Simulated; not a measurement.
# CrCaF6, PBE +U: a self-consistent calculation at fixed positions

Program: an electronic-structure code (development build), plane waves with its own PAW datasets. The cell is strained, with displaced atoms. It was generated, and needn't be a real material.

## Input

Lengths are in Å, energies in eV and positions fractional. Keys for the starting density, mixing and convergence are left out.

```yaml
crystal:
  lattice:
    - [2.704239, 4.678439, 0.002373]
    - [-2.713595, 4.683841, 0.007592]
    - [-0.001496, -3.115673, 4.782487]
  atoms:
    - { symbol: Cr, position: [0.005689, 0.993477, 0.957577] }
    - { symbol: Ca, position: [0.485607, 0.538769, 0.48262] }
    - { symbol: F, position: [0.211467, 0.59647, 0.753477] }
    - { symbol: F, position: [0.942067, 0.21939, 0.799276] }
    - { symbol: F, position: [0.627412, 0.955482, 0.786934] }
    - { symbol: F, position: [0.782292, 0.349954, 0.205487] }
    - { symbol: F, position: [0.115966, 0.7985, 0.273284] }
    - { symbol: F, position: [0.377069, 0.095267, 0.265221] }
kpoints:
  mp_grid: { grid: [4, 4, 4], shift: [0.0, 0.0, 0.5] }
magnetization:
  spin_polarized: true
scf:
  occupations: { method: gaussian, width: 0.0151 }
hamiltonian:
  pseudopotentials: { kind: paw }
  xc: pbe
  hubbard:
    projectors: all-electron-ortho-atomic
    sites: [{ species: Cr, l: d, u_eff: 6.9 }]
basis:
  ecutwfc: 420
```

## Result

- Free energy: -10045.6575 eV per cell, -1255.7072 eV per atom (its zero depends on the PAW datasets)
- Energy extrapolated to zero smearing: -10045.6575 eV per cell
- Valence electrons: 66
- k-points at the start of the run: 32
- Spin: collinear
- Total spin moment of the cell: about 2.0 μB

Electrons near each atom are the smooth valence density's integral over a sphere (radii in Å: Cr 1.40, Ca 1.40, F 0.96). The spheres may overlap, only waves up to 11 Å⁻¹ are summed, and the values aren't ionic charges. The spin moments are the program's own, from other spheres that don't overlap.

| Atom | Electrons | Spin moment, μB |
|---|---|---|
| Cr 1 | 14.31 | 1.69 |
| Ca 2 | 8.61 | 0.00 |
| F 3 | 6.67 | -0.05 |
| F 4 | 6.77 | -0.04 |
| F 5 | 6.70 | -0.04 |
| F 6 | 6.68 | -0.06 |
| F 7 | 6.71 | -0.04 |
| F 8 | 6.66 | -0.05 |

Eigenvalues of the Hubbard occupation matrices (spin up; spin down):

- Cr 1 3d: 0.30 0.36 0.39 0.97 0.97; 0.09 0.10 0.14 0.24 0.25

Long-wave Fourier components of the smooth valence density, as its integral over the cell times exp(-iG·r), in electrons:

| h k l | d, Å | Re | Im |
|---|---|---|---|
| 0 0 1 | 4.786 | 7.20 | 1.75 |
| 0 1 0 | 4.465 | 9.44 | -1.29 |
| 1 0 0 | 4.453 | 8.15 | -2.89 |
| 1 1 -1 | 4.448 | 10.7 | -0.15 |
| 1 1 0 | 3.925 | 20.4 | 0.23 |
| 1 0 -1 | 3.925 | 20.3 | -0.31 |
| 0 1 -1 | 3.923 | 18.1 | -6.30 |
| 0 1 1 | 2.855 | 12.0 | -2.31 |
| 1 0 1 | 2.849 | 11.9 | 7.98 |
| 1 1 -2 | 2.845 | 11.8 | -6.59 |
| 1 -1 0 | 2.709 | -1.76 | 2.18 |
| 1 2 -1 | 2.707 | -2.02 | -4.42 |
| 2 1 -1 | 2.702 | 0.80 | -2.93 |
| 1 1 1 | 2.450 | -1.27 | -1.89 |

This state isn't known to be the ground state.
